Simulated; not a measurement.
# La2Cu2O3Se2, HSE06: a self-consistent calculation at fixed positions

Program: an electronic-structure code (development build), plane waves with its own PAW datasets. The cell is a known structure type with other elements put in, at an estimated volume. It was generated, and needn't be a real material.

## Input

Lengths are in Å, energies in eV and positions fractional. Keys for the starting density, mixing and convergence are left out.

```yaml
crystal:
  lattice:
    - [0.0, 4.094683, 0.0]
    - [4.094683, 0.0, 0.0]
    - [2.047341, 2.047341, -9.268483]
  atoms:
    - { symbol: La, position: [0.68344, 0.68344, 0.63312] }
    - { symbol: La, position: [0.31656, 0.31656, 0.36688] }
    - { symbol: Cu, position: [0.0, 0.5, 0.0] }
    - { symbol: Cu, position: [0.5, 0.0, 0.0] }
    - { symbol: O, position: [0.25, 0.75, 0.5] }
    - { symbol: O, position: [0.75, 0.25, 0.5] }
    - { symbol: O, position: [0.5, 0.5, 0.0] }
    - { symbol: Se, position: [0.09516, 0.09516, 0.80968] }
    - { symbol: Se, position: [0.90484, 0.90484, 0.19032] }
kpoints:
  mp_grid: { grid: [3, 3, 1], shift: [0, 0, 0] }
magnetization:
  spin_polarized: false
scf:
  occupations: { method: fermi_dirac }
hamiltonian:
  pseudopotentials: { kind: paw }
  xc: hse06
basis:
  ecutwfc: 420
```

## Result

The hybrid ran on the mesh above. Its free energy and density were then corrected to a 5×5×2 mesh, by adding the change that a PBE run showed between the two meshes.

- Free energy: -38408.8609 eV per cell, -4267.6512 eV per atom (its zero depends on the PAW datasets)
- Valence electrons: 110
- k-points at the start of the run: 4
- Spin: not polarised

Electrons near each atom are the smooth valence density's integral over a sphere (radii in Å: La 1.40, Cu 1.40, O 0.95, Se 1.40). The spheres may overlap, only waves up to 11 Å⁻¹ are summed, and the values aren't ionic charges.

| Atom | Electrons |
|---|---|
| La 1 | 8.17 |
| La 2 | 8.17 |
| Cu 3 | 18.46 |
| Cu 4 | 18.46 |
| O 5 | 5.74 |
| O 6 | 5.74 |
| O 7 | 5.59 |
| Se 8 | 15.08 |
| Se 9 | 15.08 |

Long-wave Fourier components of the smooth valence density, as its integral over the cell times exp(-iG·r), in electrons:

| h k l | d, Å | Re | Im |
|---|---|---|---|
| 0 0 1 | 9.268 | 29.0 | 0.00 |
| 0 0 2 | 4.634 | 28.7 | 0.00 |
| 0 1 0 | 3.998 | 11.1 | 0.00 |
| 0 1 1 | 3.998 | 11.2 | 0.00 |
| 1 0 0 | 3.998 | 11.1 | 0.00 |
| 1 0 1 | 3.998 | 11.2 | 0.00 |
| 0 1 2 | 3.413 | -0.79 | 0.00 |
| 0 1 -1 | 3.413 | -0.79 | 0.00 |
| 1 0 2 | 3.413 | -0.79 | 0.00 |
| 1 0 -1 | 3.413 | -0.79 | 0.00 |
| 0 0 3 | 3.090 | 11.3 | 0.00 |
| 1 1 1 | 2.895 | -4.41 | 0.00 |
| 1 -1 0 | 2.895 | -4.43 | 0.00 |
| 1 1 0 | 2.764 | -12.2 | 0.00 |

This state isn't known to be the ground state.
